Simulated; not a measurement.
# Te4K4Mn2Be, r2SCAN: a self-consistent calculation at fixed positions

Program: an electronic-structure code (development build), plane waves with its own PAW datasets. The cell is a crystal's, with a point defect. It was generated, and needn't be a real material.

## Input

Lengths are in Å, energies in eV and positions fractional. Keys for the starting density, mixing and convergence are left out.

```yaml
crystal:
  lattice:
    - [-0.157847, 0.007905, 6.997329]
    - [7.639414, 0.015648, -0.171741]
    - [3.913388, 7.186727, -3.576423]
  atoms:
    - { symbol: Te, position: [0.876974, 0.295907, 0.793194] }
    - { symbol: Te, position: [0.092259, 0.672298, 0.230884] }
    - { symbol: Te, position: [0.62216, 0.112495, 0.213809] }
    - { symbol: Te, position: [0.404349, 0.885933, 0.808215] }
    - { symbol: K, position: [0.139712, 0.175019, 0.300529] }
    - { symbol: K, position: [0.865535, 0.81486, 0.717788] }
    - { symbol: K, position: [0.366601, 0.440057, 0.724128] }
    - { symbol: K, position: [0.644967, 0.54732, 0.27295] }
    - { symbol: Mn, position: [0.2292, 0.000171, 0.981689] }
    - { symbol: Mn, position: [0.768757, 0.996606, 0.009125] }
    - { symbol: Be, position: [0.987697, 0.802163, 0.436745] }
kpoints:
  mp_grid: { grid: [3, 3, 3], shift: [0.0, 0.5, 0.5] }
magnetization:
  spin_polarized: false
scf:
  occupations: { method: fermi_dirac }
  lower_state_search: "off"
hamiltonian:
  pseudopotentials: { kind: paw }
  xc: r2scan
basis:
  ecutwfc: 500
```

## Result

- Free energy: -42050.3168 eV per cell, -3822.7561 eV per atom (its zero depends on the PAW datasets)
- Energy extrapolated to zero smearing: -42050.1191 eV per cell
- Valence electrons: 132
- k-points at the start of the run: 14
- Spin: not polarised

Electrons near each atom are the smooth valence density's integral over a sphere (radii in Å: Te 1.40, K 1.40, Mn 1.40, Be 1.31). The spheres may overlap, only waves up to 11 Å⁻¹ are summed, and the values aren't ionic charges.

| Atom | Electrons |
|---|---|
| Te 1 | 14.16 |
| Te 2 | 14.12 |
| Te 3 | 14.09 |
| Te 4 | 14.12 |
| K 5 | 7.84 |
| K 6 | 7.83 |
| K 7 | 7.83 |
| K 8 | 7.84 |
| Mn 9 | 14.00 |
| Mn 10 | 14.18 |
| Be 11 | 1.31 |

Long-wave Fourier components of the smooth valence density, as its integral over the cell times exp(-iG·r), in electrons:

| h k l | d, Å | Re | Im |
|---|---|---|---|
| 0 0 1 | 7.183 | 33.9 | -0.50 |
| 0 1 1 | 6.753 | 32.0 | 1.57 |
| 0 1 0 | 6.729 | 31.0 | 0.48 |
| 1 0 0 | 6.293 | 5.16 | 4.23 |
| 1 0 -1 | 6.281 | -4.07 | 5.24 |
| 1 -1 -1 | 5.276 | 0.42 | 1.49 |
| 1 1 0 | 5.044 | 5.23 | 3.01 |
| 1 -1 -2 | 4.254 | 21.4 | 4.27 |
| 1 -1 0 | 4.250 | -18.1 | -0.17 |
| 1 1 1 | 4.137 | 27.0 | -0.78 |
| 1 1 -1 | 4.119 | -20.0 | -5.44 |
| 0 1 2 | 4.064 | 27.6 | 5.30 |
| 0 1 -1 | 4.049 | 27.6 | -2.99 |
| 1 0 1 | 3.955 | 1.65 | -1.05 |

This state isn't known to be the ground state.
